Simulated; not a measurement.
# Ag2Na, a composed functional: a self-consistent calculation at fixed positions

Program: an electronic-structure code (development build), plane waves with its own PAW datasets. The cell is a known structure type with other elements put in, then strained and with its atoms displaced. It was generated, and needn't be a real material.

## Input

Lengths are in Å, energies in eV and positions fractional. Keys for the starting density, mixing and convergence are left out.

```yaml
crystal:
  lattice:
    - [2.437154, 4.199956, -0.004217]
    - [-2.434721, 4.198551, -0.002361]
    - [-0.001192, -0.00244, 3.128104]
  atoms:
    - { symbol: Ag, position: [0.337684, 0.327862, 0.513203] }
    - { symbol: Ag, position: [0.657455, 0.670003, 0.490781] }
    - { symbol: Na, position: [0.015052, 0.9772, 0.98668] }
kpoints:
  mp_grid: { grid: [3, 3, 4], shift: [0, 0, 0] }
magnetization:
  spin_polarized: false
scf:
  occupations: { method: fermi_dirac, width: 0.036 }
hamiltonian:
  pseudopotentials: { kind: paw }
  xc:
    exchange: hjs_pbesol
    correlation: pbesol
    exx: { coeff: 0.254, omega: 0.181 }
basis:
  ecutwfc: 420
```

## Result

The hybrid ran on the mesh above. Its free energy and density were then corrected to a 4×4×6 mesh, by adding the change that a PBEsol run showed between the two meshes.

- Free energy: -16567.8270 eV per cell, -5522.6090 eV per atom (its zero depends on the PAW datasets)
- Valence electrons: 47
- k-points at the start of the run: 19
- Spin: not polarised

Electrons near each atom are the smooth valence density's integral over a sphere (radii in Å: Ag 1.40, Na 1.40). The spheres may overlap, only waves up to 11 Å⁻¹ are summed, and the values aren't ionic charges.

| Atom | Electrons |
|---|---|
| Ag 1 | 18.02 |
| Ag 2 | 18.02 |
| Na 3 | 8.32 |

Long-wave Fourier components of the smooth valence density, as its integral over the cell times exp(-iG·r), in electrons:

| h k l | d, Å | Re | Im |
|---|---|---|---|
| 1 0 0 | 4.215 | -8.97 | -0.96 |
| 0 1 0 | 4.213 | -7.16 | 0.97 |
| 1 1 0 | 4.199 | -7.41 | 0.04 |
| 0 0 1 | 3.128 | -19.2 | 0.89 |
| 1 0 -1 | 2.514 | 16.4 | -0.80 |
| 0 1 -1 | 2.512 | 15.1 | 0.54 |
| 0 1 1 | 2.511 | 17.7 | 1.31 |
| 1 1 -1 | 2.510 | 18.0 | 0.20 |
| 1 0 1 | 2.510 | 19.1 | -0.03 |
| 1 1 1 | 2.507 | 15.3 | 0.90 |
| 1 -1 0 | 2.436 | 27.0 | -1.23 |
| 2 1 0 | 2.428 | 27.0 | 0.51 |
| 1 2 0 | 2.427 | 27.0 | 1.75 |
| 2 0 0 | 2.108 | -2.17 | -1.27 |

This state isn't known to be the ground state.
